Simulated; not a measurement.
# O8Bi4K4B, a composed functional: a self-consistent calculation at fixed positions

Program: an electronic-structure code (development build), plane waves with its own PAW datasets. The cell is a crystal's, with a point defect. It was generated, and needn't be a real material.

## Input

Lengths are in Å, energies in eV and positions fractional. Keys for the starting density, mixing and convergence are left out.

```yaml
crystal:
  lattice:
    - [4.311392, 7.817976, 4.966014]
    - [3.843252, -3.858686, -0.096417]
    - [3.417491, -0.058612, -4.94026]
  atoms:
    - { symbol: O, position: [0.27202, 0.924327, 0.980754] }
    - { symbol: O, position: [0.773073, 0.926449, 0.484401] }
    - { symbol: O, position: [0.052039, 0.46416, 0.822536] }
    - { symbol: O, position: [0.551744, 0.454273, 0.339712] }
    - { symbol: O, position: [0.225538, 0.087347, 0.505149] }
    - { symbol: O, position: [0.729468, 0.092316, 0.014806] }
    - { symbol: O, position: [0.452602, 0.541058, 0.676369] }
    - { symbol: O, position: [0.950788, 0.544271, 0.181659] }
    - { symbol: Bi, position: [0.07131, 0.864787, 0.806442] }
    - { symbol: Bi, position: [0.571324, 0.857795, 0.315291] }
    - { symbol: Bi, position: [0.432273, 0.142221, 0.669885] }
    - { symbol: Bi, position: [0.927598, 0.157964, 0.186633] }
    - { symbol: K, position: [0.308116, 0.400562, 0.069834] }
    - { symbol: K, position: [0.81254, 0.404629, 0.557293] }
    - { symbol: K, position: [0.190498, 0.619811, 0.441322] }
    - { symbol: K, position: [0.696651, 0.614686, 0.923909] }
    - { symbol: B, position: [0.550447, 0.175003, 0.410202] }
kpoints:
  mp_grid: { grid: [2, 4, 4], shift: [0.0, 0.5, 0.5] }
magnetization:
  spin_polarized: false
scf:
  occupations: { method: fermi_dirac }
  lower_state_search: "off"
hamiltonian:
  pseudopotentials: { kind: paw }
  xc: { exchange: r2scan, correlation: pbe }
total_charge: -2
basis:
  ecutwfc: 500
```

## Result

- Free energy: -60490.0800 eV per cell, -3558.2400 eV per atom (its zero depends on the PAW datasets)
- Energy extrapolated to zero smearing: -60490.0289 eV per cell
- Valence electrons: 149
- k-points at the start of the run: 16
- Spin: not polarised

Electrons near each atom are the smooth valence density's integral over a sphere (radii in Å: O 0.95, Bi 1.40, K 1.40, B 1.15). The spheres may overlap, only waves up to 11 Å⁻¹ are summed, and the values aren't ionic charges.

| Atom | Electrons |
|---|---|
| O 1 | 5.67 |
| O 2 | 5.71 |
| O 3 | 5.70 |
| O 4 | 5.99 |
| O 5 | 5.69 |
| O 6 | 5.70 |
| O 7 | 5.68 |
| O 8 | 5.72 |
| Bi 9 | 12.89 |
| Bi 10 | 13.12 |
| Bi 11 | 13.12 |
| Bi 12 | 12.96 |
| K 13 | 7.94 |
| K 14 | 7.96 |
| K 15 | 7.94 |
| K 16 | 7.93 |
| B 17 | 3.99 |

Long-wave Fourier components of the smooth valence density, as its integral over the cell times exp(-iG·r), in electrons:

| h k l | d, Å | Re | Im |
|---|---|---|---|
| 1 0 0 | 9.861 | -2.22 | 1.32 |
| 0 0 1 | 5.431 | -5.05 | -1.32 |
| 2 0 0 | 4.930 | 6.56 | -1.40 |
| 1 0 -1 | 4.902 | 0.05 | -1.54 |
| 0 1 0 | 4.832 | 5.61 | -2.38 |
| 1 -1 0 | 4.738 | -3.12 | -1.89 |
| 1 -1 -1 | 4.689 | -29.8 | 0.62 |
| 0 1 1 | 4.646 | -4.23 | 1.12 |
| 1 0 1 | 4.625 | 30.5 | 0.73 |
| 1 1 0 | 4.027 | -0.79 | 1.21 |
| 2 -1 -1 | 3.916 | 0.17 | -2.37 |
| 2 -1 0 | 3.868 | -30.1 | 0.05 |
| 1 1 1 | 3.842 | 0.72 | -1.12 |
| 2 0 -1 | 3.782 | -3.98 | 1.61 |

This state isn't known to be the ground state.
